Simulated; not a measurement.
# Rb3Au3Sb2, BLYP with spin-orbit coupling: a self-consistent calculation at fixed positions

Program: an electronic-structure code (development build), plane waves with its own PAW datasets. The cell is strained, with displaced atoms. It was generated, and needn't be a real material.

## Input

Lengths are in Å, energies in eV and positions fractional. Keys for the starting density, mixing and convergence are left out.

```yaml
crystal:
  lattice:
    - [3.326616, 5.754266, -0.00097]
    - [-3.328937, 5.755606, -0.007287]
    - [-3.321074, 1.913629, 7.43307]
  atoms:
    - { symbol: Rb, position: [0.493777, 0.026485, 0.493633] }
    - { symbol: Rb, position: [0.073171, 0.873954, 0.223342] }
    - { symbol: Rb, position: [0.913912, 0.154271, 0.777982] }
    - { symbol: Au, position: [0.548158, 0.486781, 0.015937] }
    - { symbol: Au, position: [0.022889, 0.491266, 0.010583] }
    - { symbol: Au, position: [0.500304, 0.003257, 0.000985] }
    - { symbol: Sb, position: [0.238044, 0.489774, 0.75169] }
    - { symbol: Sb, position: [0.758085, 0.482677, 0.241324] }
kpoints:
  mp_grid: { grid: [3, 4, 3], shift: [0.0, 0.5, 0.5] }
magnetization:
  noncollinear: true
  spin_orbit: true
scf:
  occupations: { method: fermi_dirac }
hamiltonian:
  pseudopotentials: { kind: paw_fr }
  xc: blyp
basis:
  ecutwfc: 420
```

## Result

- Free energy: -62493.2416 eV per cell, -7811.6552 eV per atom (its zero depends on the PAW datasets)
- Energy extrapolated to zero smearing: -62493.2411 eV per cell
- Valence electrons: 114
- k-points at the start of the run: 18
- Spin: spinor wavefunctions, with every site's spin moment under 0.01 μB

Electrons near each atom are the smooth valence density's integral over a sphere (radii in Å: Rb 1.40, Au 1.40, Sb 1.40). The spheres may overlap, only waves up to 11 Å⁻¹ are summed, and the values aren't ionic charges.

| Atom | Electrons |
|---|---|
| Rb 1 | 7.43 |
| Rb 2 | 7.47 |
| Rb 3 | 7.46 |
| Au 4 | 17.96 |
| Au 5 | 17.89 |
| Au 6 | 17.84 |
| Sb 7 | 13.23 |
| Sb 8 | 13.44 |

Long-wave Fourier components of the smooth valence density, as its integral over the cell times exp(-iG·r), in electrons:

| h k l | d, Å | Re | Im |
|---|---|---|---|
| 0 0 1 | 7.438 | 48.3 | -3.29 |
| 1 0 0 | 5.579 | -9.05 | 2.79 |
| 0 1 1 | 5.576 | -12.7 | -0.38 |
| 1 1 0 | 5.574 | -11.8 | -1.56 |
| 0 1 0 | 5.125 | -25.7 | -6.50 |
| 1 0 -1 | 5.117 | -25.5 | 2.52 |
| 1 1 1 | 5.112 | -27.7 | -5.95 |
| 1 0 1 | 4.009 | 10.2 | 3.82 |
| 1 1 -1 | 4.008 | 10.4 | -0.30 |
| 0 1 2 | 4.003 | 9.10 | 5.05 |
| 0 0 2 | 3.719 | 15.3 | -5.19 |
| 0 1 -1 | 3.532 | -24.3 | -2.67 |
| 1 0 -2 | 3.526 | -27.1 | 1.04 |
| 1 1 2 | 3.524 | -26.8 | -1.46 |

This state isn't known to be the ground state.
